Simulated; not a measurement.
# Ag2Se4In2, PBE: a self-consistent calculation at fixed positions

Program: an electronic-structure code (development build), plane waves with its own PAW datasets. The cell is strained, with displaced atoms. It was generated, and needn't be a real material.

## Input

Lengths are in Å, energies in eV and positions fractional. Keys for the starting density, mixing and convergence are left out.

```yaml
crystal:
  lattice:
    - [-0.091809, 5.946452, 0.185026]
    - [5.77445, -0.091809, 0.054401]
    - [2.789129, 2.74981, -5.659247]
  atoms:
    - { symbol: Ag, position: [0.047627, 0.019892, 0.994581] }
    - { symbol: Ag, position: [0.745685, 0.223149, 0.487266] }
    - { symbol: Se, position: [0.359134, 0.362095, 0.766405] }
    - { symbol: Se, position: [0.631586, 0.106642, 0.280028] }
    - { symbol: Se, position: [0.855656, 0.851243, 0.794427] }
    - { symbol: Se, position: [0.134634, 0.606418, 0.25269] }
    - { symbol: In, position: [0.512169, 0.50416, 0.00471] }
    - { symbol: In, position: [0.265946, 0.754395, 0.479003] }
kpoints:
  mp_grid: { grid: [4, 4, 3], shift: [0.0, 0.0, 0.0] }
magnetization:
  spin_polarized: false
scf:
  occupations: { method: fermi_dirac, width: 0.1025 }
  lower_state_search: "off"
hamiltonian:
  pseudopotentials: { kind: paw }
  xc: pbe
basis:
  ecutwfc: 420
```

## Result

- Free energy: -48253.5158 eV per cell, -6031.6895 eV per atom (its zero depends on the PAW datasets)
- Energy extrapolated to zero smearing: -48253.5121 eV per cell
- Valence electrons: 128
- k-points at the start of the run: 26
- Spin: not polarised

Electrons near each atom are the smooth valence density's integral over a sphere (radii in Å: Ag 1.40, Se 1.40, In 1.40). The spheres may overlap, only waves up to 11 Å⁻¹ are summed, and the values aren't ionic charges.

| Atom | Electrons |
|---|---|
| Ag 1 | 18.34 |
| Ag 2 | 18.44 |
| Se 3 | 15.34 |
| Se 4 | 15.57 |
| Se 5 | 15.20 |
| Se 6 | 15.25 |
| In 7 | 11.68 |
| In 8 | 11.61 |

Long-wave Fourier components of the smooth valence density, as the integral over the cell of the density times exp(-iG·r), in electrons:

| h k l | d, Å | Re | Im |
|---|---|---|---|
| 0 0 1 | 5.770 | 2.64 | -2.84 |
| 1 0 0 | 5.417 | 3.28 | 1.95 |
| 0 1 0 | 5.204 | 8.09 | -6.89 |
| 1 0 1 | 5.150 | 9.71 | -9.31 |
| 0 1 1 | 5.121 | 2.33 | 7.20 |
| 1 -1 0 | 4.206 | 0.30 | 3.91 |
| 1 1 1 | 4.073 | -0.70 | -13.0 |
| 1 -1 -1 | 3.448 | 46.4 | -54.5 |
| 1 1 0 | 3.420 | 35.7 | 41.6 |
| 1 -1 1 | 3.352 | 54.1 | 42.2 |
| 1 0 -1 | 3.324 | 8.57 | -9.09 |
| 1 1 2 | 3.242 | 34.1 | -45.0 |
| 0 1 -1 | 3.231 | 2.38 | 6.76 |
| 0 1 2 | 3.172 | 9.12 | 0.34 |

This state isn't known to be the ground state.
